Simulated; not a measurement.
# AgLi2Sb, r2SCAN: a self-consistent calculation at fixed positions

Program: an electronic-structure code (development build), plane waves with its own PAW datasets. The cell is a crystal's, with a point defect. It was generated, and needn't be a real material.

## Input

Lengths are in Å, energies in eV and positions fractional. Keys for the starting density, mixing and convergence are left out.

```yaml
crystal:
  lattice:
    - [-0.057238, 3.362574, 3.428763]
    - [3.293608, 0.086479, 3.285046]
    - [3.382322, 3.307572, -0.002236]
  atoms:
    - { symbol: Ag, position: [0.739144, 0.788237, 0.732694] }
    - { symbol: Li, position: [0.988741, 0.059076, 0.934481] }
    - { symbol: Sb, position: [0.227945, 0.248301, 0.266072] }
    - { symbol: Li, position: [0.359886, 0.595878, 0.544142] }
kpoints:
  mp_grid: { grid: [5, 5, 5], shift: [0.0, 0.5, 0.0] }
magnetization:
  spin_polarized: false
scf:
  occupations: { method: gaussian, width: 0.1827 }
  lower_state_search: "off"
hamiltonian:
  pseudopotentials: { kind: paw }
  xc: r2scan
basis:
  ecutwfc: 500
```

## Result

- Free energy: -14514.6397 eV per cell, -3628.6599 eV per atom (its zero depends on the PAW datasets)
- Energy extrapolated to zero smearing: -14514.6329 eV per cell
- Valence electrons: 40
- k-points at the start of the run: 63
- Spin: not polarised

Electrons near each atom are the smooth valence density's integral over a sphere (radii in Å: Ag 1.40, Li 1.40, Sb 1.40). The spheres may overlap, only waves up to 11 Å⁻¹ are summed, and the values aren't ionic charges.

| Atom | Electrons |
|---|---|
| Ag 1 | 17.96 |
| Li 2 | 2.76 |
| Sb 3 | 13.17 |
| Li 4 | 2.91 |

Long-wave Fourier components of the smooth valence density, as the integral over the cell of the density times exp(-iG·r), in electrons:

| h k l | d, Å | Re | Im |
|---|---|---|---|
| 1 0 0 | 3.952 | 1.30 | 2.52 |
| 1 1 1 | 3.865 | -1.47 | -3.72 |
| 0 0 1 | 3.865 | -2.79 | 5.39 |
| 0 1 0 | 3.732 | 3.78 | 4.02 |
| 0 1 1 | 3.364 | -20.0 | 1.21 |
| 1 1 0 | 3.353 | -19.3 | 0.85 |
| 1 0 1 | 3.289 | -19.5 | -0.68 |
| 1 0 -1 | 2.429 | 19.7 | 2.23 |
| 2 1 1 | 2.400 | 20.1 | 2.93 |
| 1 1 2 | 2.365 | 20.2 | 0.46 |
| 1 -1 0 | 2.339 | 18.1 | 6.23 |
| 1 2 1 | 2.325 | 19.3 | -3.92 |
| 0 1 -1 | 2.300 | 18.7 | -4.28 |
| 2 1 0 | 2.067 | -1.77 | -4.66 |

This state isn't known to be the ground state.
